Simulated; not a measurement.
# O2Ho2Se, PBE: a self-consistent calculation at fixed positions

Program: an electronic-structure code (development build), plane waves with its own PAW datasets. The cell is strained, with displaced atoms. It was generated, and needn't be a real material.

## Input

Lengths are in Å, energies in eV and positions fractional. Keys for the starting density, mixing and convergence are left out.

```yaml
crystal:
  lattice:
    - [3.723511, -0.100187, 0.040318]
    - [-1.94852, 3.269091, 0.039267]
    - [0.071655, 0.121953, 6.686525]
  atoms:
    - { symbol: O, position: [0.335695, 0.682435, 0.622988] }
    - { symbol: O, position: [0.667555, 0.313566, 0.384624] }
    - { symbol: Ho, position: [0.336446, 0.671291, 0.291971] }
    - { symbol: Ho, position: [0.667037, 0.329346, 0.714435] }
    - { symbol: Se, position: [0.000863, 0.004029, 0.00486] }
kpoints:
  mp_grid: { grid: [6, 6, 3], shift: [0.0, 0.0, 0.0] }
magnetization:
  spin_polarized: false
scf:
  occupations: { method: fermi_dirac }
  lower_state_search: "off"
hamiltonian:
  pseudopotentials: { kind: paw }
  xc: pbe
basis:
  ecutwfc: 420
```

## Result

- Free energy: -29246.1666 eV per cell, -5849.2333 eV per atom (its zero depends on the PAW datasets)
- Energy extrapolated to zero smearing: -29245.5788 eV per cell
- Valence electrons: 70
- k-points at the start of the run: 56
- Spin: not polarised

Electrons near each atom are the smooth valence density's integral over a sphere (radii in Å: O 0.95, Ho 1.40, Se 1.40). The spheres may overlap, only waves up to 11 Å⁻¹ are summed, and the values aren't ionic charges.

| Atom | Electrons |
|---|---|
| O 1 | 5.73 |
| O 2 | 5.74 |
| Ho 3 | 19.18 |
| Ho 4 | 19.17 |
| Se 5 | 15.20 |

Long-wave Fourier components of the smooth valence density, as its integral over the cell times exp(-iG·r), in electrons:

| h k l | d, Å | Re | Im |
|---|---|---|---|
| 0 0 1 | 6.682 | -2.72 | -0.07 |
| 0 0 2 | 3.341 | -13.3 | 0.28 |
| 1 -1 0 | 3.298 | -8.98 | 0.50 |
| 0 1 0 | 3.214 | -5.94 | -0.31 |
| 1 0 0 | 3.146 | -7.70 | 0.14 |
| 1 -1 1 | 2.958 | 35.5 | -0.81 |
| 1 -1 -1 | 2.956 | 0.69 | 0.34 |
| 0 1 1 | 2.940 | 33.7 | -1.14 |
| 1 0 1 | 2.888 | 0.32 | -0.09 |
| 0 1 -1 | 2.855 | -0.68 | 0.00 |
| 1 0 -1 | 2.805 | 33.3 | 0.47 |
| 0 1 2 | 2.361 | 15.9 | -1.02 |
| 1 -1 2 | 2.348 | 15.9 | -0.83 |
| 1 -1 -2 | 2.346 | 21.7 | 1.17 |

This state isn't known to be the ground state.
